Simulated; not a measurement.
# Fe2, PBE with spin-orbit coupling: a self-consistent calculation at fixed positions

Program: an electronic-structure code (development build), plane waves with its own PAW datasets. The cell is a known structure type with other elements put in, at an estimated volume. It was generated, and needn't be a real material.

## Input

Lengths are in Å, energies in eV and positions fractional. Keys for the starting density, mixing and convergence are left out.

```yaml
crystal:
  lattice:
    - [3.62741885, 1.70913322, 1.65060387]
    - [1.90377981, 3.4425427, 1.74438824]
    - [1.94995523, 1.76272009, 3.44104513]
  atoms:
    - { symbol: Fe, position: [0.021629177, 0.968072205, 0.993993086], spin: 2.37, spin_axis: [0.0, 0.0, 1.0] }
    - { symbol: Fe, position: [0.48749425, 0.49774673, 0.522311654], spin: 2.37, spin_axis: [0.86603, 0.0, -0.5] }
kpoints:
  mp_grid: { grid: [8, 9, 9], shift: [0.0, 0.5, 0.0] }
magnetization:
  noncollinear: true
  spin_orbit: true
scf:
  occupations: { method: fermi_dirac, width: 0.1289 }
hamiltonian:
  pseudopotentials: { kind: paw_fr }
  xc: pbe
basis:
  ecutwfc: 420
```

## Result

The moments were held by a constraint that the input above leaves out: spin_locking {"lock_directions": true}.

- Free energy: -8961.1150 eV per cell, -4480.5575 eV per atom (its zero depends on the PAW datasets)
- Energy extrapolated to zero smearing: -8961.0283 eV per cell
- Valence electrons: 32
- k-points at the start of the run: 648
- Spin: spinor wavefunctions
- Total spin moment of the cell: about (0.8, 0.0, 0.5) μB

Electrons near each atom are the smooth valence density's integral over a sphere (radii in Å: Fe 1.40). The spheres may overlap, only waves up to 11 Å⁻¹ are summed, and the values aren't ionic charges. The spin moments are the program's own, under a smooth weight round each atom that overlaps its neighbours', so an atom can show some of a neighbour's spin and they needn't add up to the total.

| Atom | Electrons | Spin moment (x, y, z), μB |
|---|---|---|
| Fe 1 | 16.38 | 0.01, 0.00, 0.92 |
| Fe 2 | 16.38 | 0.81, 0.00, -0.45 |

Long-wave Fourier components of the smooth valence density, as its integral over the cell times exp(-iG·r), in electrons:

| h k l | d, Å | Re | Im |
|---|---|---|---|
| 1 1 1 | 4.089 | -0.05 | 1.98 |
| 1 0 0 | 2.109 | -0.05 | -1.87 |
| 0 0 1 | 2.062 | 0.08 | 1.54 |
| 0 1 0 | 2.049 | -0.17 | 1.59 |
| 2 2 2 | 2.045 | 16.8 | 0.93 |
| 0 1 1 | 2.018 | 16.5 | 0.93 |
| 1 0 1 | 1.978 | 16.4 | -1.31 |
| 1 1 0 | 1.972 | 16.4 | 1.29 |
| 2 1 1 | 1.758 | 14.5 | -0.02 |
| 1 1 2 | 1.733 | 14.1 | -0.33 |
| 1 2 1 | 1.713 | 13.7 | 1.86 |
| 1 2 2 | 1.609 | -0.28 | 3.30 |
| 2 1 2 | 1.597 | 0.04 | 0.75 |
| 2 2 1 | 1.584 | -0.08 | 0.79 |
